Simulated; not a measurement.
# Hg6Ti2, r2SCAN: a self-consistent calculation at fixed positions

Program: an electronic-structure code (development build), plane waves with its own PAW datasets. The cell is a known structure type with other elements put in, at an estimated volume. It was generated, and needn't be a real material.

## Input

Lengths are in Å, energies in eV and positions fractional. Keys for the starting density, mixing and convergence are left out.

```yaml
crystal:
  lattice:
    - [6.094878, 0.0, 0.0]
    - [-3.047439, 5.278326, 0.0]
    - [-3.047439, 1.759442, 5.843358]
  atoms:
    - { symbol: Hg, position: [0.7321, 0.9209, 0.2391] }
    - { symbol: Hg, position: [0.0791, 0.5721, 0.2391] }
    - { symbol: Hg, position: [0.4279, 0.2679, 0.2391] }
    - { symbol: Hg, position: [0.2679, 0.0791, 0.7609] }
    - { symbol: Hg, position: [0.9209, 0.4279, 0.7609] }
    - { symbol: Hg, position: [0.5721, 0.7321, 0.7609] }
    - { symbol: Ti, position: [0.3336, 0.6664, 0.0008] }
    - { symbol: Ti, position: [0.6664, 0.3336, 0.9992] }
kpoints:
  mp_grid: { grid: [4, 4, 3], shift: [0.5, 0.5, 0.0] }
magnetization:
  spin_polarized: false
scf:
  occupations: { method: gaussian, width: 0.1841 }
  lower_state_search: "off"
hamiltonian:
  pseudopotentials: { kind: paw }
  xc: r2scan
basis:
  ecutwfc: 500
```

## Result

- Free energy: -87968.9196 eV per cell, -10996.1149 eV per atom (its zero depends on the PAW datasets)
- Energy extrapolated to zero smearing: -87968.8745 eV per cell
- Valence electrons: 144
- k-points at the start of the run: 24
- Spin: not polarised

Electrons near each atom are the smooth valence density's integral over a sphere (radii in Å: Hg 1.40, Ti 1.40). The spheres may overlap, only waves up to 11 Å⁻¹ are summed, and the values aren't ionic charges.

| Atom | Electrons |
|---|---|
| Hg 1 | 18.77 |
| Hg 2 | 18.77 |
| Hg 3 | 18.77 |
| Hg 4 | 18.77 |
| Hg 5 | 18.77 |
| Hg 6 | 18.77 |
| Ti 7 | 11.62 |
| Ti 8 | 11.62 |

Long-wave Fourier components of the smooth valence density, as its integral over the cell times exp(-iG·r), in electrons:

| h k l | d, Å | Re | Im |
|---|---|---|---|
| 0 0 1 | 5.843 | 27.8 | 0.00 |
| 0 1 0 | 5.054 | -14.3 | 0.00 |
| 1 0 0 | 5.054 | -14.2 | 0.00 |
| 1 -1 -1 | 5.054 | -14.3 | 0.00 |
| 0 1 1 | 4.522 | -12.1 | 0.00 |
| 1 0 -1 | 4.522 | -12.1 | 0.00 |
| 1 -1 0 | 4.522 | -12.1 | 0.00 |
| 0 1 -1 | 3.372 | -6.04 | 0.00 |
| 1 0 1 | 3.372 | -6.04 | 0.00 |
| 1 -1 -2 | 3.372 | -6.03 | 0.00 |
| 2 -1 -1 | 3.047 | -22.9 | 0.00 |
| 1 1 0 | 3.047 | -22.8 | 0.00 |
| 1 -2 -1 | 3.047 | -22.9 | 0.00 |
| 0 0 2 | 2.922 | -58.2 | 0.00 |

This state isn't known to be the ground state.
